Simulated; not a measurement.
# Se2Cr4, r2SCAN +U: a self-consistent calculation at fixed positions

Program: an electronic-structure code (development build), plane waves with its own PAW datasets. The cell is a known structure type with other elements put in, at an estimated volume. It was generated, and needn't be a real material.

## Input

Lengths are in Å, energies in eV and positions fractional. Keys for the starting density, mixing and convergence are left out.

```yaml
crystal:
  lattice:
    - [0.0, 4.730652, 4.730652]
    - [4.730652, 0.0, 4.730652]
    - [4.730652, 4.730652, 0.0]
  atoms:
    - { symbol: Se, position: [0.0, 0.0, 0.0] }
    - { symbol: Se, position: [0.25, 0.25, 0.25] }
    - { symbol: Cr, position: [0.625, 0.625, 0.625] }
    - { symbol: Cr, position: [0.125, 0.625, 0.625] }
    - { symbol: Cr, position: [0.625, 0.625, 0.125] }
    - { symbol: Cr, position: [0.625, 0.125, 0.625] }
kpoints:
  mp_grid: { grid: [4, 4, 4], shift: [0.0, 0.0, 0.0] }
magnetization:
  spin_polarized: false
scf:
  occupations: { method: fermi_dirac }
  lower_state_search: "off"
hamiltonian:
  pseudopotentials: { kind: paw }
  xc: r2scan
  hubbard:
    projectors: all-electron-ortho-atomic
    sites: [{ species: Cr, l: d, u_eff: 5.53 }]
basis:
  ecutwfc: 500
```

## Result

- Free energy: -24455.7172 eV per cell, -4075.9529 eV per atom (its zero depends on the PAW datasets)
- Energy extrapolated to zero smearing: -24455.6829 eV per cell
- Valence electrons: 88
- k-points at the start of the run: 8
- Spin: not polarised

Electrons near each atom are the smooth valence density's integral over a sphere (radii in Å: Se 1.40, Cr 1.40). The spheres may overlap, only waves up to 11 Å⁻¹ are summed, and the values aren't ionic charges.

| Atom | Electrons |
|---|---|
| Se 1 | 14.66 |
| Se 2 | 14.66 |
| Cr 3 | 12.37 |
| Cr 4 | 12.37 |
| Cr 5 | 12.37 |
| Cr 6 | 12.37 |

Eigenvalues of the Hubbard occupation matrices (for one spin):

- Cr 3 3d: 0.02 0.02 0.17 0.99 0.99
- Cr 4 3d: 0.02 0.02 0.17 0.99 0.99
- Cr 5 3d: 0.02 0.02 0.17 0.99 0.99
- Cr 6 3d: 0.02 0.02 0.17 0.99 0.99

Long-wave Fourier components of the smooth valence density, as its integral over the cell times exp(-iG·r), in electrons:

| h k l | d, Å | Re | Im |
|---|---|---|---|
| 0 0 1 | 5.463 | -2.70 | 2.70 |
| 0 1 0 | 5.463 | -2.70 | 2.70 |
| 1 0 0 | 5.463 | -2.70 | 2.70 |
| 1 1 1 | 5.463 | -2.70 | -2.70 |
| 0 1 -1 | 3.345 | 23.7 | 0.00 |
| 1 0 -1 | 3.345 | 23.7 | 0.00 |
| 1 1 2 | 3.345 | 23.7 | 0.00 |
| 1 2 1 | 3.345 | 23.7 | 0.00 |
| 1 -1 0 | 3.345 | 23.7 | 0.00 |
| 2 1 1 | 3.345 | 23.7 | 0.00 |
| 0 1 2 | 2.853 | 22.9 | 22.9 |
| 0 2 1 | 2.853 | 22.9 | 22.9 |
| 1 0 2 | 2.853 | 22.9 | 22.9 |
| 1 1 -1 | 2.853 | 22.9 | -22.9 |

A later search on this cell and these settings reached a lower state, so the state above isn't the ground state.
